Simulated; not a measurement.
# MgFeF5, r2SCAN: a self-consistent calculation at fixed positions

Program: an electronic-structure code (development build), plane waves with its own PAW datasets. The cell is a known structure type with other elements put in, then strained and with its atoms displaced. It was generated, and needn't be a real material.

## Input

Lengths are in Å, energies in eV and positions fractional. Keys for the starting density, mixing and convergence are left out.

```yaml
crystal:
  lattice:
    - [0.051962, -0.139538, 3.517629]
    - [3.280515, -3.0053, 1.932686]
    - [3.46402, 3.2848, -1.826092]
  atoms:
    - { symbol: Mg, position: [0.982209, 0.004653, 0.000102] }
    - { symbol: Fe, position: [0.995716, 0.502145, 0.500077] }
    - { symbol: F, position: [0.006101, 0.734144, 0.740631] }
    - { symbol: F, position: [0.001857, 0.25953, 0.260477] }
    - { symbol: F, position: [0.507689, 0.497467, 0.507066] }
    - { symbol: F, position: [0.71349, 0.793967, 0.20818] }
    - { symbol: F, position: [0.292487, 0.211944, 0.785133] }
kpoints:
  mp_grid: { grid: [6, 4, 4], shift: [0.5, 0.0, 0.5] }
magnetization:
  spin_polarized: false
scf:
  occupations: { method: fermi_dirac }
  lower_state_search: "off"
hamiltonian:
  pseudopotentials: { kind: paw }
  xc: r2scan
basis:
  ecutwfc: 500
```

## Result

- Free energy: -10463.7411 eV per cell, -1494.8202 eV per atom (its zero depends on the PAW datasets)
- Energy extrapolated to zero smearing: -10463.6461 eV per cell
- Valence electrons: 61
- k-points at the start of the run: 48
- Spin: not polarised

Electrons near each atom are the smooth valence density's integral over a sphere (radii in Å: Mg 1.40, Fe 1.40, F 0.96). The spheres may overlap, only waves up to 11 Å⁻¹ are summed, and the values aren't ionic charges.

| Atom | Electrons |
|---|---|
| Mg 1 | 10.21 |
| Fe 2 | 19.80 |
| F 3 | 6.99 |
| F 4 | 6.97 |
| F 5 | 6.89 |
| F 6 | 6.81 |
| F 7 | 6.83 |

Long-wave Fourier components of the smooth valence density, as its integral over the cell times exp(-iG·r), in electrons:

| h k l | d, Å | Re | Im |
|---|---|---|---|
| 0 0 1 | 4.722 | -9.34 | 0.34 |
| 0 1 0 | 4.354 | -9.14 | -0.24 |
| 0 1 1 | 3.363 | 25.0 | -0.71 |
| 1 1 0 | 3.156 | -10.8 | 0.69 |
| 1 1 -1 | 3.155 | 21.6 | 0.84 |
| 1 0 -1 | 3.066 | -10.7 | 0.94 |
| 0 1 -1 | 3.060 | 25.4 | 0.63 |
| 1 0 0 | 2.943 | 20.9 | 1.14 |
| 0 0 2 | 2.361 | 2.99 | -0.72 |
| 1 0 -2 | 2.313 | -0.18 | 1.10 |
| 1 1 1 | 2.294 | -0.16 | 1.10 |
| 1 1 -2 | 2.293 | 8.94 | 0.00 |
| 1 2 0 | 2.289 | -0.38 | 0.42 |
| 1 2 -1 | 2.236 | 8.50 | -0.17 |

This state isn't known to be the ground state.
